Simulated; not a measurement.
# Nd4Ga4, LDA: a self-consistent calculation at fixed positions

Program: an electronic-structure code (development build), plane waves with its own PAW datasets. The cell matches entry 2300738 of the Crystallography Open Database, at 0.973 times its volume per atom.

## Input

Lengths are in Å, energies in eV and positions fractional. Keys for the starting density, mixing and convergence are left out.

```yaml
crystal:
  lattice:
    - [2.06084065, 5.96326039, 0.0]
    - [2.06084065, -5.96326039, 0.0]
    - [0.0, 0.0, -8.28794808]
  atoms:
    - { symbol: Nd, position: [0.34524, 0.65476, 0.375], spin: 3.0 }
    - { symbol: Nd, position: [0.34524, 0.65476, 0.875], spin: 3.0 }
    - { symbol: Nd, position: [0.65476, 0.34524, 0.125], spin: 3.0 }
    - { symbol: Nd, position: [0.65476, 0.34524, 0.625], spin: 3.0 }
    - { symbol: Ga, position: [0.05698, 0.94302, 0.375] }
    - { symbol: Ga, position: [0.05698, 0.94302, 0.875] }
    - { symbol: Ga, position: [0.94302, 0.05698, 0.125] }
    - { symbol: Ga, position: [0.94302, 0.05698, 0.625] }
kpoints:
  mp_grid: { grid: [5, 5, 2], shift: [0.5, 0.5, 0.5] }
magnetization:
  spin_polarized: true
scf:
  occupations: { method: fermi_dirac }
  lower_state_search: "off"
hamiltonian:
  pseudopotentials: { kind: paw }
  xc: lda
basis:
  ecutwfc: 420
```

## Result

- Free energy: -43407.0691 eV per cell, -5425.8836 eV per atom (its zero depends on the PAW datasets)
- Energy extrapolated to zero smearing: -43406.2583 eV per cell
- Valence electrons: 108
- k-points at the start of the run: 9
- Spin: collinear
- Total spin moment of the cell: about 15.3 μB

Electrons near each atom are the smooth valence density's integral over a sphere (radii in Å: Nd 1.40, Ga 1.40). The spheres may overlap, only waves up to 11 Å⁻¹ are summed, and the values aren't ionic charges. The spin moments are the program's own, from other spheres that don't overlap.

| Atom | Electrons | Spin moment, μB |
|---|---|---|
| Nd 1 | 11.63 | 3.45 |
| Nd 2 | 11.63 | 3.45 |
| Nd 3 | 11.63 | 3.45 |
| Nd 4 | 11.63 | 3.45 |
| Ga 5 | 12.18 | -0.01 |
| Ga 6 | 12.18 | -0.01 |
| Ga 7 | 12.18 | -0.01 |
| Ga 8 | 12.18 | -0.01 |

Long-wave Fourier components of the smooth valence density, as its integral over the cell times exp(-iG·r), in electrons:

| h k l | d, Å | Re | Im |
|---|---|---|---|
| 1 -1 0 | 5.963 | 19.1 | 0.00 |
| 0 1 0 | 3.896 | 19.3 | 0.00 |
| 1 0 0 | 3.896 | 19.3 | 0.00 |
| 1 -1 2 | 3.403 | -2.57 | 0.00 |
| 1 -1 -2 | 3.403 | 2.57 | 0.00 |
| 2 -2 0 | 2.982 | -14.4 | 0.00 |
| 1 -2 0 | 2.861 | 40.9 | 0.00 |
| 2 -1 0 | 2.861 | 40.9 | 0.00 |
| 0 1 2 | 2.838 | -32.6 | 0.00 |
| 0 1 -2 | 2.838 | 32.6 | 0.00 |
| 1 0 2 | 2.838 | 32.6 | 0.00 |
| 1 0 -2 | 2.838 | -32.6 | 0.00 |
| 2 -2 2 | 2.420 | 44.5 | 0.00 |
| 2 -2 -2 | 2.420 | -44.5 | 0.00 |

This state isn't known to be the ground state. An open f shell has many self-consistent states, and a run often ends in a higher one.
